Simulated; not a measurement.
# KAgPS4, r2SCAN: a self-consistent calculation at fixed positions

Program: an electronic-structure code (development build), plane waves with its own PAW datasets. The cell is a crystal's, with a point defect. It was generated, and needn't be a real material.

## Input

Lengths are in Å, energies in eV and positions fractional. Keys for the starting density, mixing and convergence are left out.

```yaml
crystal:
  lattice:
    - [-3.33003, 3.229649, 4.012994]
    - [3.147518, -3.216486, 3.853778]
    - [3.345582, 3.232037, -4.002283]
  atoms:
    - { symbol: K, position: [0.503491, 0.530584, 0.008113] }
    - { symbol: Ag, position: [0.754922, 0.212312, 0.482911] }
    - { symbol: P, position: [0.034145, 0.037582, 0.996881] }
    - { symbol: S, position: [0.311366, 0.325511, 0.339454] }
    - { symbol: S, position: [0.691815, 0.065525, 0.988626] }
    - { symbol: S, position: [0.949759, 0.941485, 0.612301] }
    - { symbol: S, position: [0.01637, 0.675439, 0.973402] }
kpoints:
  mp_grid: { grid: [4, 4, 4], shift: [0.5, 0.0, 0.0] }
magnetization:
  spin_polarized: false
scf:
  occupations: { method: fermi_dirac }
  lower_state_search: "off"
hamiltonian:
  pseudopotentials: { kind: paw }
  xc: r2scan
basis:
  ecutwfc: 500
```

## Result

- Free energy: -13531.4875 eV per cell, -1933.0696 eV per atom (its zero depends on the PAW datasets)
- Energy extrapolated to zero smearing: -13531.4343 eV per cell
- Valence electrons: 57
- k-points at the start of the run: 32
- Spin: not polarised

Electrons near each atom are the smooth valence density's integral over a sphere (radii in Å: K 1.40, Ag 1.40, P 1.39, S 1.32). The spheres may overlap, only waves up to 11 Å⁻¹ are summed, and the values aren't ionic charges.

| Atom | Electrons |
|---|---|
| K 1 | 7.86 |
| Ag 2 | 18.06 |
| P 3 | 6.15 |
| S 4 | 5.76 |
| S 5 | 5.38 |
| S 6 | 5.62 |
| S 7 | 5.42 |

Long-wave Fourier components of the smooth valence density, as its integral over the cell times exp(-iG·r), in electrons:

| h k l | d, Å | Re | Im |
|---|---|---|---|
| 1 0 -1 | 5.121 | -0.85 | -16.9 |
| 1 0 0 | 5.000 | 2.20 | 16.5 |
| 0 1 -1 | 4.983 | -0.85 | 14.7 |
| 0 1 0 | 4.894 | 4.30 | -15.1 |
| 0 0 1 | 4.590 | -2.90 | -1.82 |
| 1 -1 0 | 4.567 | -2.38 | 4.96 |
| 1 1 -1 | 3.930 | -8.29 | -3.40 |
| 1 -1 -1 | 3.244 | 11.6 | -3.06 |
| 1 -1 1 | 3.231 | 13.6 | -2.79 |
| 2 0 -1 | 3.032 | 18.3 | -10.7 |
| 1 1 -2 | 3.031 | 20.9 | 6.82 |
| 1 1 0 | 2.942 | 17.9 | 9.11 |
| 0 2 -1 | 2.929 | 16.1 | -6.41 |
| 1 0 -2 | 2.761 | -0.78 | 16.1 |

This state isn't known to be the ground state.
